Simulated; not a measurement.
# Tl5Br5, PBE: a self-consistent calculation at fixed positions

Program: an electronic-structure code (development build), plane waves with its own PAW datasets. The cell is a slab in vacuum. It was generated, and needn't be a real material.

## Input

Lengths are in Å, energies in eV and positions fractional. Keys for the starting density, mixing and convergence are left out.

```yaml
crystal:
  lattice:
    - [3.898751, 0.0, 0.0]
    - [0.081501, 4.070297, 0.0]
    - [0.0, 0.0, 34.7888816]
  atoms:
    - { symbol: Tl, position: [0.977305, 0.960363, 0.29671041] }
    - { symbol: Tl, position: [0.038561, 0.96974, 0.41044819] }
    - { symbol: Tl, position: [0.082043, 0.988679, 0.52620625] }
    - { symbol: Tl, position: [0.117763, 0.960398, 0.6410486] }
    - { symbol: Tl, position: [0.113536, 0.878064, 0.75520059] }
    - { symbol: Br, position: [0.511373, 0.514938, 0.24479941] }
    - { symbol: Br, position: [0.535783, 0.482798, 0.34999657] }
    - { symbol: Br, position: [0.582843, 0.447655, 0.46738214] }
    - { symbol: Br, position: [0.591274, 0.470004, 0.58708557] }
    - { symbol: Br, position: [0.583207, 0.437567, 0.70262463] }
kpoints:
  mp_grid: { grid: [5, 5, 1], shift: [0.5, 0.5, 0.0] }
magnetization:
  spin_polarized: false
scf:
  occupations: { method: fermi_dirac }
hamiltonian:
  pseudopotentials: { kind: paw }
  xc: pbe
basis:
  ecutwfc: 420
```

## Result

- Free energy: -71143.4113 eV per cell, -7114.3411 eV per atom (its zero depends on the PAW datasets)
- Energy extrapolated to zero smearing: -71143.3488 eV per cell
- Valence electrons: 100
- k-points at the start of the run: 13
- Spin: not polarised

Electrons near each atom are the smooth valence density's integral over a sphere (radii in Å: Tl 1.40, Br 1.40). The spheres may overlap, only waves up to 11 Å⁻¹ are summed, and the values aren't ionic charges.

| Atom | Electrons |
|---|---|
| Tl 1 | 11.12 |
| Tl 2 | 11.11 |
| Tl 3 | 11.11 |
| Tl 4 | 11.12 |
| Tl 5 | 11.13 |
| Br 6 | 5.94 |
| Br 7 | 6.02 |
| Br 8 | 6.03 |
| Br 9 | 6.03 |
| Br 10 | 6.02 |

Long-wave Fourier components of the smooth valence density, as its integral over the cell times exp(-iG·r), in electrons:

| h k l | d, Å | Re | Im |
|---|---|---|---|
| 0 0 1 | 34.789 | -53.8 | 1.98 |
| 0 0 2 | 17.394 | -13.5 | 1.56 |
| 0 0 3 | 11.596 | 15.7 | -1.89 |
| 0 0 4 | 8.697 | 11.5 | -3.30 |
| 0 0 5 | 6.958 | -5.83 | 1.64 |
| 0 0 6 | 5.798 | -10.3 | 6.11 |
| 0 0 7 | 4.970 | 1.21 | -1.48 |
| 0 0 8 | 4.349 | 10.0 | -15.9 |
| 0 1 0 | 4.070 | 20.0 | 8.87 |
| 0 1 1 | 4.043 | -15.6 | 3.23 |
| 0 1 -1 | 4.043 | -9.26 | -5.20 |
| 0 1 2 | 3.963 | -1.34 | -5.21 |
| 0 1 -2 | 3.963 | 1.41 | -9.81 |
| 1 0 0 | 3.898 | 18.3 | -8.87 |

This state isn't known to be the ground state.
